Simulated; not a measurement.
# La4Pb2Zn10, RPBE: a self-consistent calculation at fixed positions

Program: an electronic-structure code (development build), plane waves with its own PAW datasets. The cell is a slab in vacuum. It was generated, and needn't be a real material.

## Input

Lengths are in Å, energies in eV and positions fractional. Keys for the starting density, mixing and convergence are left out.

```yaml
crystal:
  lattice:
    - [4.503186, 0.0, 0.0]
    - [0.080033, -9.270173, 0.0]
    - [0.0, 0.0, 24.62664192]
  atoms:
    - { symbol: La, position: [0.92098, 0.746513, 0.41484274] }
    - { symbol: La, position: [0.419776, 0.253954, 0.47736563] }
    - { symbol: La, position: [0.391387, 0.996396, 0.61420707] }
    - { symbol: La, position: [0.400475, 0.502404, 0.616913] }
    - { symbol: Pb, position: [0.897436, 0.755328, 0.65484535] }
    - { symbol: Pb, position: [0.90555, 0.250219, 0.5795289] }
    - { symbol: Zn, position: [0.4034, 0.890201, 0.48721344] }
    - { symbol: Zn, position: [0.917174, 0.401882, 0.40360199] }
    - { symbol: Zn, position: [0.903777, 0.108596, 0.40050969] }
    - { symbol: Zn, position: [0.40689, 0.609909, 0.49039034] }
    - { symbol: Zn, position: [0.404634, 0.985675, 0.38322756] }
    - { symbol: Zn, position: [0.901216, 0.476942, 0.50735005] }
    - { symbol: Zn, position: [0.909507, 0.018062, 0.5072921] }
    - { symbol: Zn, position: [0.399649, 0.522944, 0.38398365] }
    - { symbol: Zn, position: [0.897062, 0.749555, 0.54134741] }
    - { symbol: Zn, position: [0.431798, 0.250176, 0.34515465] }
kpoints:
  mp_grid: { grid: [4, 2, 1], shift: [0.5, 0.5, 0.0] }
magnetization:
  spin_polarized: false
scf:
  occupations: { method: fermi_dirac }
  lower_state_search: "off"
hamiltonian:
  pseudopotentials: { kind: paw }
  xc: rpbe
efield:
  axis: 3
  dipole_correction: true
basis:
  ecutwfc: 420
```

## Result

- Free energy: -82129.1713 eV per cell, -5133.0732 eV per atom (its zero depends on the PAW datasets)
- Energy extrapolated to zero smearing: -82128.9768 eV per cell
- Valence electrons: 192
- k-points at the start of the run: 4
- Spin: not polarised

Electrons near each atom are the smooth valence density's integral over a sphere (radii in Å: La 1.40, Pb 1.40, Zn 1.40). The spheres may overlap, only waves up to 11 Å⁻¹ are summed, and the values aren't ionic charges.

| Atom | Electrons |
|---|---|
| La 1 | 8.26 |
| La 2 | 8.26 |
| La 3 | 8.15 |
| La 4 | 8.14 |
| Pb 5 | 12.11 |
| Pb 6 | 12.21 |
| Zn 7 | 11.32 |
| Zn 8 | 11.28 |
| Zn 9 | 11.24 |
| Zn 10 | 11.31 |
| Zn 11 | 11.21 |
| Zn 12 | 11.37 |
| Zn 13 | 11.33 |
| Zn 14 | 11.22 |
| Zn 15 | 11.20 |
| Zn 16 | 10.99 |

Long-wave Fourier components of the smooth valence density, as its integral over the cell times exp(-iG·r), in electrons:

| h k l | d, Å | Re | Im |
|---|---|---|---|
| 0 0 1 | 24.627 | -159 | -11.7 |
| 0 0 2 | 12.313 | 82.2 | 19.3 |
| 0 1 0 | 9.270 | -0.41 | 1.03 |
| 0 1 1 | 8.676 | -18.2 | -1.69 |
| 0 1 -1 | 8.676 | 19.2 | -2.15 |
| 0 0 3 | 8.209 | -8.46 | -18.7 |
| 0 1 2 | 7.406 | 19.2 | 4.60 |
| 0 1 -2 | 7.406 | -20.8 | 5.51 |
| 0 0 4 | 6.157 | -25.5 | 8.42 |
| 0 1 3 | 6.146 | -2.58 | -9.93 |
| 0 1 -3 | 6.146 | 4.25 | -11.2 |
| 0 1 4 | 5.129 | -15.5 | 15.8 |
| 0 1 -4 | 5.129 | 14.4 | 17.3 |
| 0 0 5 | 4.925 | 15.7 | 7.59 |

This state isn't known to be the ground state.
